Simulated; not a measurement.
# Rh4Ge4, a composed functional: a self-consistent calculation at fixed positions

Program: an electronic-structure code (development build), plane waves with its own PAW datasets. The cell matches entry 9008941 of the Crystallography Open Database, at 1.041 times its volume per atom.

## Input

Lengths are in Å, energies in eV and positions fractional. Keys for the starting density, mixing and convergence are left out.

```yaml
crystal:
  lattice:
    - [6.567494, 0.0, 0.0]
    - [0.0, 5.776962, 0.0]
    - [0.0, 0.0, 3.293882]
  atoms:
    - { symbol: Rh, position: [0.202, 0.007, 0.25] }
    - { symbol: Rh, position: [0.798, 0.993, 0.75] }
    - { symbol: Rh, position: [0.702, 0.493, 0.75] }
    - { symbol: Rh, position: [0.298, 0.507, 0.25] }
    - { symbol: Ge, position: [0.564, 0.191, 0.25] }
    - { symbol: Ge, position: [0.436, 0.809, 0.75] }
    - { symbol: Ge, position: [0.064, 0.309, 0.75] }
    - { symbol: Ge, position: [0.936, 0.691, 0.25] }
kpoints:
  mp_grid: { grid: [3, 3, 6], shift: [0.5, 0.0, 0.5] }
magnetization:
  spin_polarized: false
scf:
  occupations: { method: fermi_dirac }
  lower_state_search: "off"
hamiltonian:
  pseudopotentials: { kind: paw }
  xc: { exchange: b88, correlation: pbe }
basis:
  ecutwfc: 420
```

## Result

- Free energy: -42904.8533 eV per cell, -5363.1067 eV per atom (its zero depends on the PAW datasets)
- Energy extrapolated to zero smearing: -42904.7866 eV per cell
- Valence electrons: 124
- k-points at the start of the run: 12
- Spin: not polarised

Electrons near each atom are the smooth valence density's integral over a sphere (radii in Å: Rh 1.40, Ge 1.40). The spheres may overlap, only waves up to 11 Å⁻¹ are summed, and the values aren't ionic charges.

| Atom | Electrons |
|---|---|
| Rh 1 | 16.46 |
| Rh 2 | 16.46 |
| Rh 3 | 16.46 |
| Rh 4 | 16.46 |
| Ge 5 | 13.20 |
| Ge 6 | 13.20 |
| Ge 7 | 13.20 |
| Ge 8 | 13.20 |

Long-wave Fourier components of the smooth valence density, as its integral over the cell times exp(-iG·r), in electrons:

| h k l | d, Å | Re | Im |
|---|---|---|---|
| 1 1 0 | 4.338 | 0.77 | 0.00 |
| 1 -1 0 | 4.338 | 0.77 | 0.00 |
| 2 0 0 | 3.284 | -9.89 | 0.00 |
| 1 0 1 | 2.944 | -25.3 | 0.00 |
| 1 0 -1 | 2.944 | 25.3 | 0.00 |
| 0 2 0 | 2.889 | 13.5 | 0.00 |
| 2 1 0 | 2.855 | -26.0 | 0.00 |
| 2 -1 0 | 2.855 | 26.0 | 0.00 |
| 1 2 0 | 2.644 | 6.25 | 0.00 |
| 1 -2 0 | 2.644 | -6.25 | 0.00 |
| 1 1 1 | 2.623 | 30.0 | 0.00 |
| 1 1 -1 | 2.623 | -30.0 | 0.00 |
| 1 -1 1 | 2.623 | -30.0 | 0.00 |
| 1 -1 -1 | 2.623 | 30.0 | 0.00 |

This state isn't known to be the ground state.
